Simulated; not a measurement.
# AgS, PBE: a self-consistent calculation at fixed positions

Program: an electronic-structure code (development build), plane waves with its own PAW datasets. The cell is a known structure type with other elements put in, at an estimated volume. It was generated, and needn't be a real material.

## Input

Lengths are in Å, energies in eV and positions fractional. Keys for the starting density, mixing and convergence are left out.

```yaml
crystal:
  lattice:
    - [0.0, 2.72784, 2.72784]
    - [2.72784, 0.0, 2.72784]
    - [2.72784, 2.72784, 0.0]
  atoms:
    - { symbol: Ag, position: [0.0, 0.0, 0.0] }
    - { symbol: S, position: [0.5, 0.5, 0.5] }
kpoints:
  mp_grid: { grid: [6, 6, 6], shift: [0.0, 0.0, 0.0] }
magnetization:
  spin_polarized: false
scf:
  occupations: { method: methfessel_paxton, width: 0.0168 }
  lower_state_search: "off"
hamiltonian:
  pseudopotentials: { kind: paw }
  xc: pbe
basis:
  ecutwfc: 420
```

## Result

- Free energy: -8492.3394 eV per cell, -4246.1697 eV per atom (its zero depends on the PAW datasets)
- Energy extrapolated to zero smearing: -8492.3393 eV per cell
- Valence electrons: 25
- k-points at the start of the run: 16
- Spin: not polarised

Electrons near each atom are the smooth valence density's integral over a sphere (radii in Å: Ag 1.40, S 1.32). The spheres may overlap, only waves up to 11 Å⁻¹ are summed, and the values aren't ionic charges.

| Atom | Electrons |
|---|---|
| Ag 1 | 17.88 |
| S 2 | 5.13 |

Long-wave Fourier components of the smooth valence density, as its integral over the cell times exp(-iG·r), in electrons:

| h k l | d, Å | Re | Im |
|---|---|---|---|
| 0 0 1 | 3.150 | 10.2 | 0.00 |
| 0 1 0 | 3.150 | 10.2 | 0.00 |
| 1 0 0 | 3.150 | 10.2 | 0.00 |
| 1 1 1 | 3.150 | 10.2 | 0.00 |
| 0 1 1 | 2.728 | 13.8 | 0.00 |
| 1 0 1 | 2.728 | 13.8 | 0.00 |
| 1 1 0 | 2.728 | 13.8 | 0.00 |
| 0 1 -1 | 1.929 | 8.63 | 0.00 |
| 1 0 -1 | 1.929 | 8.63 | 0.00 |
| 1 1 2 | 1.929 | 8.63 | 0.00 |
| 1 2 1 | 1.929 | 8.63 | 0.00 |
| 1 -1 0 | 1.929 | 8.63 | 0.00 |
| 2 1 1 | 1.929 | 8.63 | 0.00 |
| 0 1 2 | 1.645 | 5.96 | 0.00 |

This state isn't known to be the ground state.
